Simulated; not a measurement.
# NiFeAu, PBE: a self-consistent calculation at fixed positions

Program: an electronic-structure code (development build), plane waves with its own PAW datasets. The cell is a known structure type with other elements put in, at an estimated volume. It was generated, and needn't be a real material.

## Input

Lengths are in Å, energies in eV and positions fractional. Keys for the starting density, mixing and convergence are left out.

```yaml
crystal:
  lattice:
    - [2.75548265, 0.0, 0.0]
    - [-1.37774132, 2.38631797, 0.0]
    - [0.0, 0.0, 6.74938942]
  atoms:
    - { symbol: Ni, position: [0.0, 0.0, 0.0], spin: 1.46, spin_axis: [0.0, 0.0, 1.0] }
    - { symbol: Fe, position: [0.333333333, 0.666666667, 0.333333333], spin: 2.92, spin_axis: [0.46003, 0.0, -0.88791] }
    - { symbol: Au, position: [0.666666667, 0.333333333, 0.666666667] }
kpoints:
  mp_grid: { grid: [7, 7, 3], shift: [0.0, 0.0, 0.0] }
magnetization:
  noncollinear: true
  spin_orbit: false
scf:
  occupations: { method: methfessel_paxton, width: 0.2992 }
hamiltonian:
  pseudopotentials: { kind: paw }
  xc: pbe
basis:
  ecutwfc: 420
```

## Result

The moments were held by a constraint that the input above leaves out: spin_locking {"lock_directions": true}.

- Free energy: -23468.6796 eV per cell, -7822.8932 eV per atom (its zero depends on the PAW datasets)
- Energy extrapolated to zero smearing: -23468.6789 eV per cell
- Valence electrons: 53
- k-points at the start of the run: 20
- Spin: spinor wavefunctions
- Total spin moment of the cell: about (1.4, 0.0, -2.7) μB

Electrons near each atom are the smooth valence density's integral over a sphere (radii in Å: Ni 1.38, Fe 1.40, Au 1.40). The spheres may overlap, only waves up to 11 Å⁻¹ are summed, and the values aren't ionic charges. The spin moments are the program's own, under a smooth weight round each atom that overlaps its neighbours', so an atom can show some of a neighbour's spin and they needn't add up to the total.

| Atom | Electrons | Spin moment (x, y, z), μB |
|---|---|---|
| Ni 1 | 17.39 | 0.00, 0.00, -0.01 |
| Fe 2 | 15.34 | 1.30, 0.00, -2.51 |
| Au 3 | 18.05 | 0.03, 0.00, -0.05 |

Long-wave Fourier components of the smooth valence density, as its integral over the cell times exp(-iG·r), in electrons:

| h k l | d, Å | Re | Im |
|---|---|---|---|
| 0 0 1 | 6.749 | 0.96 | 1.99 |
| 0 0 2 | 3.375 | 1.85 | -0.66 |
| 1 -1 0 | 2.386 | 2.49 | 0.51 |
| 0 1 0 | 2.386 | 2.49 | 0.51 |
| 1 0 0 | 2.386 | 2.49 | -0.51 |
| 1 -1 1 | 2.250 | 29.2 | 0.00 |
| 1 -1 -1 | 2.250 | 2.61 | -0.72 |
| 0 1 1 | 2.250 | 29.2 | 0.00 |
| 0 1 -1 | 2.250 | 2.61 | -0.72 |
| 1 0 1 | 2.250 | 2.61 | 0.72 |
| 1 0 -1 | 2.250 | 29.2 | 0.00 |
| 0 0 3 | 2.250 | 29.2 | -0.01 |
| 0 1 2 | 1.948 | 2.79 | -1.27 |
| 0 1 -2 | 1.948 | 25.1 | 0.00 |
